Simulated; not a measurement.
# K2OsCl6, r2SCAN: a self-consistent calculation at fixed positions

Program: an electronic-structure code (development build), plane waves with its own PAW datasets. The cell is strained, with displaced atoms. It was generated, and needn't be a real material.

## Input

Lengths are in Å, energies in eV and positions fractional. Keys for the starting density, mixing and convergence are left out.

```yaml
crystal:
  lattice:
    - [0.052963, 4.963948, 4.856166]
    - [4.980109, 0.029043, 4.880085]
    - [4.966438, 4.974195, 0.042715]
  atoms:
    - { symbol: K, position: [0.249034, 0.26212, 0.228116] }
    - { symbol: K, position: [0.769975, 0.74717, 0.729474] }
    - { symbol: Os, position: [0.015533, 0.065857, 0.956241] }
    - { symbol: Cl, position: [0.792032, 0.241265, 0.189821] }
    - { symbol: Cl, position: [0.266856, 0.733644, 0.249621] }
    - { symbol: Cl, position: [0.240796, 0.75548, 0.729565] }
    - { symbol: Cl, position: [0.819311, 0.19273, 0.722614] }
    - { symbol: Cl, position: [0.225085, 0.256131, 0.758706] }
    - { symbol: Cl, position: [0.76084, 0.763643, 0.208385] }
kpoints:
  mp_grid: { grid: [3, 3, 3], shift: [0.5, 0.5, 0.5] }
magnetization:
  spin_polarized: false
scf:
  occupations: { method: fermi_dirac }
  lower_state_search: "off"
hamiltonian:
  pseudopotentials: { kind: paw }
  xc: r2scan
basis:
  ecutwfc: 500
```

## Result

- Free energy: -20992.2605 eV per cell, -2332.4734 eV per atom (its zero depends on the PAW datasets)
- Energy extrapolated to zero smearing: -20992.1127 eV per cell
- Valence electrons: 76
- k-points at the start of the run: 14
- Spin: not polarised

Electrons near each atom are the smooth valence density's integral over a sphere (radii in Å: K 1.40, Os 1.40, Cl 1.28). The spheres may overlap, only waves up to 11 Å⁻¹ are summed, and the values aren't ionic charges.

| Atom | Electrons |
|---|---|
| K 1 | 7.79 |
| K 2 | 7.79 |
| Os 3 | 15.50 |
| Cl 4 | 6.54 |
| Cl 5 | 6.15 |
| Cl 6 | 6.18 |
| Cl 7 | 6.32 |
| Cl 8 | 6.73 |
| Cl 9 | 6.19 |

Long-wave Fourier components of the smooth valence density, as the integral over the cell of the density times exp(-iG·r), in electrons:

| h k l | d, Å | Re | Im |
|---|---|---|---|
| 1 1 1 | 5.724 | 11.9 | -2.85 |
| 0 1 0 | 5.679 | 13.7 | -4.51 |
| 0 0 1 | 5.657 | 15.1 | 3.92 |
| 1 0 0 | 5.642 | 19.1 | -2.02 |
| 1 0 1 | 4.954 | 9.48 | 6.47 |
| 0 1 1 | 4.946 | 9.34 | -2.21 |
| 1 1 0 | 4.846 | 8.09 | -6.16 |
| 1 1 2 | 3.514 | 13.6 | -0.59 |
| 1 -1 0 | 3.487 | 14.0 | 8.59 |
| 1 2 1 | 3.486 | 10.6 | -5.53 |
| 2 1 1 | 3.471 | 12.7 | -2.35 |
| 0 1 -1 | 3.458 | 10.6 | -10.2 |
| 1 0 -1 | 3.438 | 12.5 | -5.38 |
| 1 2 2 | 2.996 | 4.34 | -4.69 |

This state isn't known to be the ground state.
